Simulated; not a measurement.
# Li12P4, LDA: a self-consistent calculation at fixed positions

Program: an electronic-structure code (development build), plane waves with its own PAW datasets. The cell is a slab in vacuum. It was generated, and needn't be a real material.

## Input

Lengths are in Å, energies in eV and positions fractional. Keys for the starting density, mixing and convergence are left out.

```yaml
crystal:
  lattice:
    - [4.268987, 0.0, 0.0]
    - [2.136287, -3.701612, 0.0]
    - [0.0, 0.0, 29.15638925]
  atoms:
    - { symbol: Li, position: [0.049687, 0.953428, 0.47648497] }
    - { symbol: Li, position: [0.006523, 0.036833, 0.74006224] }
    - { symbol: Li, position: [0.044639, 0.017265, 0.34774164] }
    - { symbol: Li, position: [0.995743, 0.038169, 0.60377152] }
    - { symbol: Li, position: [0.706757, 0.641836, 0.30007071] }
    - { symbol: Li, position: [0.758965, 0.603503, 0.56191076] }
    - { symbol: Li, position: [0.333675, 0.376215, 0.42939562] }
    - { symbol: Li, position: [0.305926, 0.361406, 0.69873131] }
    - { symbol: Li, position: [0.687737, 0.670828, 0.38522924] }
    - { symbol: Li, position: [0.698147, 0.680415, 0.65007884] }
    - { symbol: Li, position: [0.27937, 0.422389, 0.25993776] }
    - { symbol: Li, position: [0.364994, 0.349991, 0.51638547] }
    - { symbol: P, position: [0.726239, 0.669439, 0.47989259] }
    - { symbol: P, position: [0.696824, 0.596213, 0.73953148] }
    - { symbol: P, position: [0.353725, 0.276776, 0.33687038] }
    - { symbol: P, position: [0.357788, 0.320301, 0.60959675] }
kpoints:
  mp_grid: { grid: [5, 5, 1], shift: [0.0, 0.5, 0.0] }
magnetization:
  spin_polarized: false
scf:
  occupations: { method: fermi_dirac }
hamiltonian:
  pseudopotentials: { kind: paw }
  xc: lda
basis:
  ecutwfc: 420
```

## Result

- Free energy: -5330.5328 eV per cell, -333.1583 eV per atom (its zero depends on the PAW datasets)
- Energy extrapolated to zero smearing: -5330.4190 eV per cell
- Valence electrons: 56
- k-points at the start of the run: 13
- Spin: not polarised

Electrons near each atom are the smooth valence density's integral over a sphere (radii in Å: Li 1.40, P 1.39). The spheres may overlap, only waves up to 11 Å⁻¹ are summed, and the values aren't ionic charges.

| Atom | Electrons |
|---|---|
| Li 1 | 2.99 |
| Li 2 | 3.01 |
| Li 3 | 3.05 |
| Li 4 | 2.95 |
| Li 5 | 2.72 |
| Li 6 | 2.82 |
| Li 7 | 2.66 |
| Li 8 | 2.75 |
| Li 9 | 2.69 |
| Li 10 | 2.74 |
| Li 11 | 2.60 |
| Li 12 | 2.78 |
| P 13 | 4.47 |
| P 14 | 4.28 |
| P 15 | 4.52 |
| P 16 | 4.44 |

Long-wave Fourier components of the smooth valence density, as its integral over the cell times exp(-iG·r), in electrons:

| h k l | d, Å | Re | Im |
|---|---|---|---|
| 0 0 1 | 29.156 | -33.3 | 2.82 |
| 0 0 2 | 14.578 | -3.03 | 0.62 |
| 0 0 3 | 9.719 | 10.0 | -2.55 |
| 0 0 4 | 7.289 | 3.15 | -2.44 |
| 0 0 5 | 5.831 | -5.94 | 4.50 |
| 0 0 6 | 4.859 | -0.66 | 3.22 |
| 0 0 7 | 4.165 | -0.53 | -10.8 |
| 0 1 0 | 3.702 | -7.64 | -1.07 |
| 1 1 0 | 3.699 | -5.89 | -0.24 |
| 1 0 0 | 3.697 | -1.86 | 0.35 |
| 0 1 1 | 3.672 | 3.58 | 0.57 |
| 0 1 -1 | 3.672 | 4.31 | -0.12 |
| 1 1 1 | 3.670 | 6.49 | 1.07 |
| 1 1 -1 | 3.670 | 1.38 | -2.47 |

This state isn't known to be the ground state.
